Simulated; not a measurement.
# Tl2CdGeF4Cl6B2, PBE: a self-consistent calculation at fixed positions

Program: an electronic-structure code (development build), plane waves with its own PAW datasets. The cell is a stack of two films. It was generated, and needn't be a real material.

## Input

Lengths are in Å, energies in eV and positions fractional. Keys for the starting density, mixing and convergence are left out.

```yaml
crystal:
  lattice:
    - [5.900644, 0.044981, -0.11064]
    - [-0.774971, -5.958777, -0.04207]
    - [-0.178867, 0.095411, 10.323041]
  atoms:
    - { symbol: Tl, position: [0.033521, 0.303219, 0.110897] }
    - { symbol: Tl, position: [0.867304, 0.539689, 0.353398] }
    - { symbol: Cd, position: [0.585192, 0.828194, 0.113834] }
    - { symbol: Ge, position: [0.34602, 0.995914, 0.319958] }
    - { symbol: F, position: [0.718947, 0.013287, 0.28277] }
    - { symbol: F, position: [0.341269, 0.407164, 0.339346] }
    - { symbol: F, position: [0.211688, 0.834212, 0.175747] }
    - { symbol: F, position: [0.623838, 0.464026, 0.089541] }
    - { symbol: Cl, position: [0.908927, 0.630717, 0.736863] }
    - { symbol: Cl, position: [0.441374, 0.508884, 0.501179] }
    - { symbol: Cl, position: [0.909268, 0.14662, 0.499256] }
    - { symbol: Cl, position: [0.417678, 0.977392, 0.693991] }
    - { symbol: Cl, position: [0.925584, 0.049401, 0.898994] }
    - { symbol: Cl, position: [0.439078, 0.440874, 0.92115] }
    - { symbol: B, position: [0.9084, 0.812258, 0.885814] }
    - { symbol: B, position: [0.441127, 0.79616, 0.52074] }
kpoints:
  mp_grid: { grid: [3, 3, 2], shift: [0.5, 0.0, 0.0] }
magnetization:
  spin_polarized: false
scf:
  occupations: { method: fermi_dirac }
  lower_state_search: "off"
hamiltonian:
  pseudopotentials: { kind: paw }
  xc: pbe
basis:
  ecutwfc: 420
```

## Result

- Free energy: -45453.6431 eV per cell, -2840.8527 eV per atom (its zero depends on the PAW datasets)
- Energy extrapolated to zero smearing: -45453.5362 eV per cell
- Valence electrons: 136
- k-points at the start of the run: 10
- Spin: not polarised

Electrons near each atom are the smooth valence density's integral over a sphere (radii in Å: Tl 1.40, Cd 1.40, Ge 1.40, F 0.96, Cl 1.28, B 1.15). The spheres may overlap, only waves up to 11 Å⁻¹ are summed, and the values aren't ionic charges.

| Atom | Electrons |
|---|---|
| Tl 1 | 11.18 |
| Tl 2 | 11.16 |
| Cd 3 | 18.62 |
| Ge 4 | 12.80 |
| F 5 | 6.65 |
| F 6 | 6.70 |
| F 7 | 6.70 |
| F 8 | 6.65 |
| Cl 9 | 6.20 |
| Cl 10 | 6.54 |
| Cl 11 | 6.13 |
| Cl 12 | 6.12 |
| Cl 13 | 6.71 |
| Cl 14 | 6.12 |
| B 15 | 3.66 |
| B 16 | 2.68 |

Long-wave Fourier components of the smooth valence density, as its integral over the cell times exp(-iG·r), in electrons:

| h k l | d, Å | Re | Im |
|---|---|---|---|
| 0 0 1 | 10.316 | 8.88 | -42.3 |
| 0 1 0 | 5.952 | 5.84 | 9.55 |
| 1 0 0 | 5.842 | -13.7 | 5.90 |
| 0 1 -1 | 5.198 | -0.26 | 10.5 |
| 1 0 -1 | 5.169 | -0.04 | -1.88 |
| 0 0 2 | 5.158 | -7.62 | -3.76 |
| 0 1 1 | 5.114 | 4.01 | 0.87 |
| 1 0 1 | 5.002 | -3.13 | 19.0 |
| 1 -1 0 | 4.488 | 0.00 | 11.4 |
| 1 -1 -1 | 4.138 | 1.55 | 4.33 |
| 1 -1 1 | 4.093 | 17.1 | 21.5 |
| 1 0 -2 | 3.942 | -7.10 | -3.01 |
| 0 1 -2 | 3.935 | -26.2 | -4.03 |
| 1 1 0 | 3.910 | -12.3 | -20.1 |

This state isn't known to be the ground state.
